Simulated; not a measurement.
# ErI2Ru3, r2SCAN: a self-consistent calculation at fixed positions

Program: an electronic-structure code (development build), plane waves with its own PAW datasets. The cell is a known structure type with other elements put in, at an estimated volume. It was generated, and needn't be a real material.

## Input

Lengths are in Å, energies in eV and positions fractional. Keys for the starting density, mixing and convergence are left out.

```yaml
crystal:
  lattice:
    - [6.76506, 0.0, 0.0]
    - [-3.38253, 5.858716, 0.0]
    - [0.0, 0.0, 3.724293]
  atoms:
    - { symbol: Er, position: [0.0, 0.0, 0.0] }
    - { symbol: I, position: [0.3333, 0.6667, 0.0] }
    - { symbol: I, position: [0.6666, 0.3333, 0.0] }
    - { symbol: Ru, position: [0.5, 0.0, 0.5] }
    - { symbol: Ru, position: [0.5, 0.5, 0.5] }
    - { symbol: Ru, position: [0.0, 0.5, 0.5] }
kpoints:
  mp_grid: { grid: [3, 3, 5], shift: [0.0, 0.0, 0.0] }
magnetization:
  spin_polarized: false
scf:
  occupations: { method: fermi_dirac, width: 0.0218 }
  lower_state_search: standard
hamiltonian:
  pseudopotentials: { kind: paw }
  xc: r2scan
basis:
  ecutwfc: 500
```

## Result

- Free energy: -44819.3696 eV per cell, -7469.8949 eV per atom (its zero depends on the PAW datasets)
- Energy extrapolated to zero smearing: -44819.3271 eV per cell
- Valence electrons: 104
- k-points at the start of the run: 12
- Spin: not polarised

Electrons near each atom are the smooth valence density's integral over a sphere (radii in Å: Er 1.40, I 1.40, Ru 1.40). The spheres may overlap, only waves up to 11 Å⁻¹ are summed, and the values aren't ionic charges.

| Atom | Electrons |
|---|---|
| Er 1 | 19.78 |
| I 2 | 15.26 |
| I 3 | 15.26 |
| Ru 4 | 15.03 |
| Ru 5 | 15.03 |
| Ru 6 | 15.03 |

Long-wave Fourier components of the smooth valence density, as its integral over the cell times exp(-iG·r), in electrons:

| h k l | d, Å | Re | Im |
|---|---|---|---|
| 0 1 0 | 5.859 | -9.19 | 0.00 |
| 1 0 0 | 5.859 | -9.20 | 0.00 |
| 1 -1 0 | 5.859 | -9.20 | 0.00 |
| 0 0 1 | 3.724 | 5.32 | 0.00 |
| 1 1 0 | 3.382 | 26.7 | 0.01 |
| 1 -2 0 | 3.382 | 26.7 | 0.01 |
| 2 -1 0 | 3.382 | 26.7 | 0.01 |
| 0 1 1 | 3.143 | 14.6 | 0.00 |
| 0 1 -1 | 3.143 | 14.6 | 0.00 |
| 1 0 1 | 3.143 | 14.6 | 0.00 |
| 1 0 -1 | 3.143 | 14.6 | 0.00 |
| 1 -1 1 | 3.143 | 14.6 | 0.00 |
| 1 -1 -1 | 3.143 | 14.6 | 0.00 |
| 0 2 0 | 2.929 | 32.9 | 0.00 |

This state isn't known to be the ground state.
